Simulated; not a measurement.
# Pb4Mg8, PBE: a self-consistent calculation at fixed positions

Program: an electronic-structure code (development build), plane waves with its own PAW datasets. The cell is strained, with displaced atoms. It was generated, and needn't be a real material.

## Input

Lengths are in Å, energies in eV and positions fractional. Keys for the starting density, mixing and convergence are left out.

```yaml
crystal:
  lattice:
    - [-6.737871, 0.039917, -0.011799]
    - [0.011799, -0.024451, 6.765039]
    - [3.334918, 6.689968, 3.363968]
  atoms:
    - { symbol: Pb, position: [0.009049, 0.001016, 0.994043] }
    - { symbol: Pb, position: [0.510717, 0.491334, 0.01953] }
    - { symbol: Pb, position: [0.759139, 0.758093, 0.492986] }
    - { symbol: Pb, position: [0.247395, 0.251468, 0.488825] }
    - { symbol: Mg, position: [0.877362, 0.095919, 0.265626] }
    - { symbol: Mg, position: [0.368201, 0.651098, 0.235216] }
    - { symbol: Mg, position: [0.615015, 0.89493, 0.728354] }
    - { symbol: Mg, position: [0.100455, 0.379121, 0.743911] }
    - { symbol: Mg, position: [0.63752, 0.362936, 0.770847] }
    - { symbol: Mg, position: [0.11151, 0.876038, 0.747633] }
    - { symbol: Mg, position: [0.888693, 0.626977, 0.269296] }
    - { symbol: Mg, position: [0.384493, 0.169738, 0.233163] }
kpoints:
  mp_grid: { grid: [3, 3, 3], shift: [0.5, 0.0, 0.5] }
magnetization:
  spin_polarized: false
scf:
  occupations: { method: fermi_dirac }
  lower_state_search: "off"
hamiltonian:
  pseudopotentials: { kind: paw }
  xc: pbe
basis:
  ecutwfc: 420
```

## Result

- Free energy: -63015.9237 eV per cell, -5251.3270 eV per atom (its zero depends on the PAW datasets)
- Energy extrapolated to zero smearing: -63015.9065 eV per cell
- Valence electrons: 136
- k-points at the start of the run: 14
- Spin: not polarised

Electrons near each atom are the smooth valence density's integral over a sphere (radii in Å: Pb 1.40, Mg 1.40). The spheres may overlap, only waves up to 11 Å⁻¹ are summed, and the values aren't ionic charges.

| Atom | Electrons |
|---|---|
| Pb 1 | 12.33 |
| Pb 2 | 12.32 |
| Pb 3 | 12.36 |
| Pb 4 | 12.29 |
| Mg 5 | 8.96 |
| Mg 6 | 8.91 |
| Mg 7 | 8.86 |
| Mg 8 | 8.90 |
| Mg 9 | 8.84 |
| Mg 10 | 8.92 |
| Mg 11 | 8.92 |
| Mg 12 | 8.98 |

Long-wave Fourier components of the smooth valence density, as the integral over the cell of the density times exp(-iG·r), in electrons:

| h k l | d, Å | Re | Im |
|---|---|---|---|
| 0 0 1 | 6.722 | -0.76 | -2.41 |
| 0 1 0 | 6.061 | 1.85 | -1.15 |
| 1 0 0 | 6.052 | 2.94 | 1.22 |
| 0 1 1 | 6.026 | -0.43 | 0.12 |
| 1 0 -1 | 5.995 | -1.45 | -5.01 |
| 1 -1 -1 | 4.782 | -0.05 | 2.53 |
| 1 1 0 | 4.766 | 0.44 | 4.38 |
| 1 -1 0 | 3.922 | 35.9 | -1.72 |
| 1 1 1 | 3.894 | 43.9 | -1.77 |
| 1 1 -1 | 3.882 | 36.4 | -1.74 |
| 1 -1 -2 | 3.872 | 35.2 | -2.12 |
| 1 0 1 | 3.752 | -5.14 | 0.65 |
| 0 1 -1 | 3.748 | -3.03 | -4.46 |
| 0 1 2 | 3.724 | 1.65 | 0.13 |

This state isn't known to be the ground state.
